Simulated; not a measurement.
# Cu2F4, a composed functional: a self-consistent calculation at fixed positions

Program: an electronic-structure code (development build), plane waves with its own PAW datasets. The cell is strained, with displaced atoms. It was generated, and needn't be a real material.

## Input

Lengths are in Å, energies in eV and positions fractional. Keys for the starting density, mixing and convergence are left out.

```yaml
crystal:
  lattice:
    - [3.44637, -0.015095, -0.014185]
    - [-0.020843, 4.679821, 0.047717]
    - [0.541228, 0.045488, 4.735093]
  atoms:
    - { symbol: Cu, position: [0.988369, 0.002034, 0.002876], spin: 1.0 }
    - { symbol: Cu, position: [0.474504, 0.52673, 0.509823], spin: -1.0 }
    - { symbol: F, position: [0.945907, 0.313284, 0.278482], spin: 0.0 }
    - { symbol: F, position: [0.553752, 0.800071, 0.191531], spin: 0.0 }
    - { symbol: F, position: [0.046731, 0.720183, 0.709073], spin: 0.0 }
    - { symbol: F, position: [0.476783, 0.212228, 0.787206], spin: 0.0 }
kpoints:
  mp_grid: { grid: [5, 4, 4], shift: [0, 0, 0] }
magnetization:
  spin_polarized: true
scf:
  occupations: { method: fermi_dirac }
hamiltonian:
  pseudopotentials: { kind: paw }
  xc:
    exchange: hjs_pbesol
    correlation: pbesol
    exx: { coeff: 0.176, omega: 0.167 }
basis:
  ecutwfc: 420
```

## Result

- Free energy: -16397.1042 eV per cell, -2732.8507 eV per atom (its zero depends on the PAW datasets)
- Energy extrapolated to zero smearing: -16397.1042 eV per cell
- Valence electrons: 66
- k-points at the start of the run: 42
- Spin: collinear
- Total spin moment of the cell: about 0.0 μB

Electrons near each atom are the smooth valence density's integral over a sphere (radii in Å: Cu 1.40, F 0.96). The spheres may overlap, only waves up to 11 Å⁻¹ are summed, and the values aren't ionic charges. The spin moments are the program's own, from other spheres that don't overlap.

| Atom | Electrons | Spin moment, μB |
|---|---|---|
| Cu 1 | 18.51 | 0.79 |
| Cu 2 | 18.44 | -0.78 |
| F 3 | 6.69 | 0.01 |
| F 4 | 6.73 | 0.01 |
| F 5 | 6.72 | -0.01 |
| F 6 | 6.70 | -0.01 |

Long-wave Fourier components of the smooth valence density, as its integral over the cell times exp(-iG·r), in electrons:

| h k l | d, Å | Re | Im |
|---|---|---|---|
| 0 0 1 | 4.737 | 1.05 | 0.85 |
| 0 1 0 | 4.679 | 0.04 | 2.75 |
| 1 0 0 | 3.425 | -0.03 | 0.04 |
| 0 1 1 | 3.363 | 31.0 | -2.88 |
| 0 1 -1 | 3.296 | 31.4 | -2.12 |
| 1 0 1 | 2.933 | 28.7 | 2.25 |
| 1 -1 0 | 2.779 | 20.6 | 4.92 |
| 1 1 0 | 2.749 | 22.7 | 1.41 |
| 1 0 -1 | 2.642 | 16.4 | 5.17 |
| 1 1 1 | 2.488 | -18.9 | 2.53 |
| 1 -1 1 | 2.481 | 18.4 | -1.01 |
| 0 0 2 | 2.368 | 9.37 | -3.76 |
| 0 2 0 | 2.340 | 9.28 | -2.29 |
| 1 -1 -1 | 2.320 | -14.2 | -2.96 |

This state isn't known to be the ground state.
